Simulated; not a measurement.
# SnCuHo, a composed functional: a self-consistent calculation at fixed positions

Program: an electronic-structure code (development build), plane waves with its own PAW datasets. The cell is a known structure type with other elements put in, at an estimated volume. It was generated, and needn't be a real material.

## Input

Lengths are in Å, energies in eV and positions fractional. Keys for the starting density, mixing and convergence are left out.

```yaml
crystal:
  lattice:
    - [0.0, 3.148572, 3.148572]
    - [3.148572, 0.0, 3.148572]
    - [3.148572, 3.148572, 0.0]
  atoms:
    - { symbol: Sn, position: [0.0, 0.0, 0.0] }
    - { symbol: Cu, position: [0.25, 0.25, 0.25] }
    - { symbol: Ho, position: [0.5, 0.5, 0.5] }
kpoints:
  mp_grid: { grid: [3, 3, 3], shift: [0, 0, 0] }
magnetization:
  spin_polarized: false
scf:
  occupations: { method: fermi_dirac }
hamiltonian:
  pseudopotentials: { kind: paw }
  xc: { exchange: pbe, correlation: pbe, exx: { coeff: 0.44 } }
basis:
  ecutwfc: 420
```

## Result

The hybrid ran on the mesh above. Its free energy and density were then corrected to a 5×5×5 mesh, by adding the change that a PBE run showed between the two meshes.

- Free energy: -23967.6739 eV per cell, -7989.2246 eV per atom (its zero depends on the PAW datasets)
- Valence electrons: 54
- Spin: not polarised

Electrons near each atom are the smooth valence density's integral over a sphere (radii in Å: Sn 1.40, Cu 1.40, Ho 1.40). The spheres may overlap, only waves up to 11 Å⁻¹ are summed, and the values aren't ionic charges.

| Atom | Electrons |
|---|---|
| Sn 1 | 12.49 |
| Cu 2 | 18.91 |
| Ho 3 | 18.80 |

Long-wave Fourier components of the smooth valence density, as the integral over the cell of the density times exp(-iG·r), in electrons:

| h k l | d, Å | Re | Im |
|---|---|---|---|
| 0 0 1 | 3.636 | -5.50 | -15.8 |
| 0 1 0 | 3.636 | -5.51 | -15.8 |
| 1 0 0 | 3.636 | -5.51 | -15.8 |
| 1 1 1 | 3.636 | -5.50 | 15.8 |
| 0 1 1 | 3.149 | 7.32 | 0.00 |
| 1 0 1 | 3.149 | 7.32 | 0.00 |
| 1 1 0 | 3.149 | 7.34 | 0.01 |
| 0 1 -1 | 2.226 | 28.7 | -0.01 |
| 1 0 -1 | 2.226 | 28.7 | -0.01 |
| 1 1 2 | 2.226 | 28.7 | 0.00 |
| 1 -1 0 | 2.226 | 28.7 | 0.00 |
| 1 2 1 | 2.226 | 28.7 | -0.01 |
| 2 1 1 | 2.226 | 28.7 | -0.01 |
| 0 1 2 | 1.899 | -3.86 | 10.9 |

A later search on this cell and these settings reached a lower state, so the state above isn't the ground state. Spin polarisation was switched off, and a magnetic state may lie much lower.
